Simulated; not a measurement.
# NaAs2Zn2, a composed functional: a self-consistent calculation at fixed positions

Program: an electronic-structure code (development build), plane waves with its own PAW datasets. The system is an isolated atom, molecule or cluster in a periodic box.

## Input

Lengths are in Å, energies in eV and positions fractional. Keys for the starting density, mixing and convergence are left out.

```yaml
crystal:
  lattice:
    - [13.162928, 0.0, 0.0]
    - [0.0, 14.513606, 0.0]
    - [0.0, 0.0, 15.182643]
  atoms:
    - { symbol: Na, position: [0.539194426, 0.592686057, 0.439550376] }
    - { symbol: As, position: [0.561289817, 0.397113562, 0.470114671] }
    - { symbol: Zn, position: [0.437862271, 0.399870286, 0.379614379] }
    - { symbol: Zn, position: [0.562137729, 0.463033014, 0.608253936] }
    - { symbol: As, position: [0.463492881, 0.602886438, 0.620385621] }
kpoints:
  mp_grid: { grid: [1, 1, 1], shift: [0.0, 0.0, 0.0] }
magnetization:
  spin_polarized: true
scf:
  occupations: { method: gaussian, width: 0.0151 }
hamiltonian:
  pseudopotentials: { kind: paw }
  xc: { exchange: { slater: 0.74, b88: 0.26 }, correlation: lyp }
basis:
  ecutwfc: 420
```

## Result

- Free energy: -17485.6957 eV per cell, -3497.1391 eV per atom (its zero depends on the PAW datasets)
- Energy extrapolated to zero smearing: -17485.6957 eV per cell
- Valence electrons: 63
- k-points at the start of the run: 1
- Spin: collinear
- Total spin moment of the cell: about 1.0 μB

Electrons near each atom are the smooth valence density's integral over a sphere (radii in Å: Na 1.40, As 1.40, Zn 1.40). The spheres may overlap, only waves up to 11 Å⁻¹ are summed, and the values aren't ionic charges. The spin moments are the program's own, from other spheres that don't overlap.

| Atom | Electrons | Spin moment, μB |
|---|---|---|
| Na 1 | 8.23 | 0.01 |
| As 2 | 14.14 | 0.01 |
| Zn 3 | 11.20 | -0.05 |
| Zn 4 | 11.20 | 0.00 |
| As 5 | 13.71 | 0.52 |

Long-wave Fourier components of the smooth valence density, as its integral over the cell times exp(-iG·r), in electrons:

| h k l | d, Å | Re | Im |
|---|---|---|---|
| 0 0 1 | 15.183 | -51.1 | 3.63 |
| 0 1 0 | 14.514 | -51.8 | -4.96 |
| 1 0 0 | 13.163 | -58.0 | 4.23 |
| 0 1 1 | 10.491 | 32.9 | 1.14 |
| 0 1 -1 | 10.491 | 51.0 | 8.83 |
| 1 0 1 | 9.946 | 45.3 | -8.66 |
| 1 0 -1 | 9.946 | 48.7 | -1.45 |
| 1 1 0 | 9.750 | 50.2 | -0.29 |
| 1 -1 0 | 9.750 | 45.1 | -7.95 |
| 1 1 1 | 8.204 | -31.0 | 7.74 |
| 1 1 -1 | 8.204 | -51.2 | -6.55 |
| 1 -1 1 | 8.204 | -42.7 | 8.89 |
| 1 -1 -1 | 8.204 | -29.6 | 8.28 |
| 0 0 2 | 7.591 | 23.0 | -3.04 |

This state isn't known to be the ground state.
